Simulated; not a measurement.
# Mg2Si2O6, r2SCAN: a self-consistent calculation at fixed positions

Program: an electronic-structure code (development build), plane waves with its own PAW datasets. The cell is strained, with displaced atoms. It was generated, and needn't be a real material. It carries a charge of -1 e.

## Input

Lengths are in Å, energies in eV and positions fractional. Keys for the starting density, mixing and convergence are left out.

```yaml
crystal:
  lattice:
    - [2.328929, 3.962805, 0.027915]
    - [-2.29265, 3.941859, -0.004122]
    - [-2.274124, 1.320097, 4.353043]
  atoms:
    - { symbol: Mg, position: [0.345124, 0.271153, 0.100976] }
    - { symbol: Mg, position: [0.656256, 0.7282, 0.948157] }
    - { symbol: Si, position: [0.165513, 0.625559, 0.507659] }
    - { symbol: Si, position: [0.881436, 0.323091, 0.541561] }
    - { symbol: O, position: [0.561376, 0.222969, 0.702842] }
    - { symbol: O, position: [0.242532, 0.842372, 0.698769] }
    - { symbol: O, position: [0.93624, 0.491364, 0.702123] }
    - { symbol: O, position: [0.423532, 0.763302, 0.268636] }
    - { symbol: O, position: [0.817703, 0.154571, 0.298855] }
    - { symbol: O, position: [0.051375, 0.494247, 0.301769] }
kpoints:
  mp_grid: { grid: [5, 5, 4], shift: [0.0, 0.5, 0.0] }
magnetization:
  spin_polarized: false
scf:
  occupations: { method: fermi_dirac, width: 0.0217 }
  lower_state_search: "off"
hamiltonian:
  pseudopotentials: { kind: paw }
  xc: r2scan
total_charge: -1
basis:
  ecutwfc: 500
```

## Result

- Free energy: -8532.8688 eV per cell, -853.2869 eV per atom (its zero depends on the PAW datasets)
- Energy extrapolated to zero smearing: -8532.8666 eV per cell
- Valence electrons: 65
- k-points at the start of the run: 51
- Spin: not polarised

Electrons near each atom are the smooth valence density's integral over a sphere (radii in Å: Mg 1.40, Si 1.40, O 0.95). The spheres may overlap, only waves up to 11 Å⁻¹ are summed, and the values aren't ionic charges.

| Atom | Electrons |
|---|---|
| Mg 1 | 10.17 |
| Mg 2 | 10.58 |
| Si 3 | 8.15 |
| Si 4 | 8.77 |
| O 5 | 6.09 |
| O 6 | 6.03 |
| O 7 | 6.33 |
| O 8 | 6.02 |
| O 9 | 6.00 |
| O 10 | 6.30 |

Long-wave Fourier components of the smooth valence density, as the integral over the cell of the density times exp(-iG·r), in electrons:

| h k l | d, Å | Re | Im |
|---|---|---|---|
| 0 0 1 | 4.365 | 1.75 | -1.85 |
| 1 0 0 | 3.846 | -4.15 | -0.79 |
| 0 1 1 | 3.793 | -3.79 | 2.63 |
| 1 1 0 | 3.777 | -7.71 | -2.18 |
| 0 1 0 | 3.411 | -6.50 | -0.57 |
| 1 0 -1 | 3.394 | -6.37 | 1.39 |
| 1 1 1 | 3.392 | -8.70 | -0.44 |
| 1 0 1 | 2.554 | -12.3 | 0.42 |
| 0 1 2 | 2.515 | -9.14 | 2.87 |
| 1 1 -1 | 2.514 | -11.1 | -1.03 |
| 1 -1 -1 | 2.311 | 3.93 | 2.91 |
| 2 1 0 | 2.298 | 1.46 | -1.22 |
| 1 2 1 | 2.280 | 1.73 | -1.53 |
| 0 1 -1 | 2.196 | 3.87 | 1.26 |

This state isn't known to be the ground state.
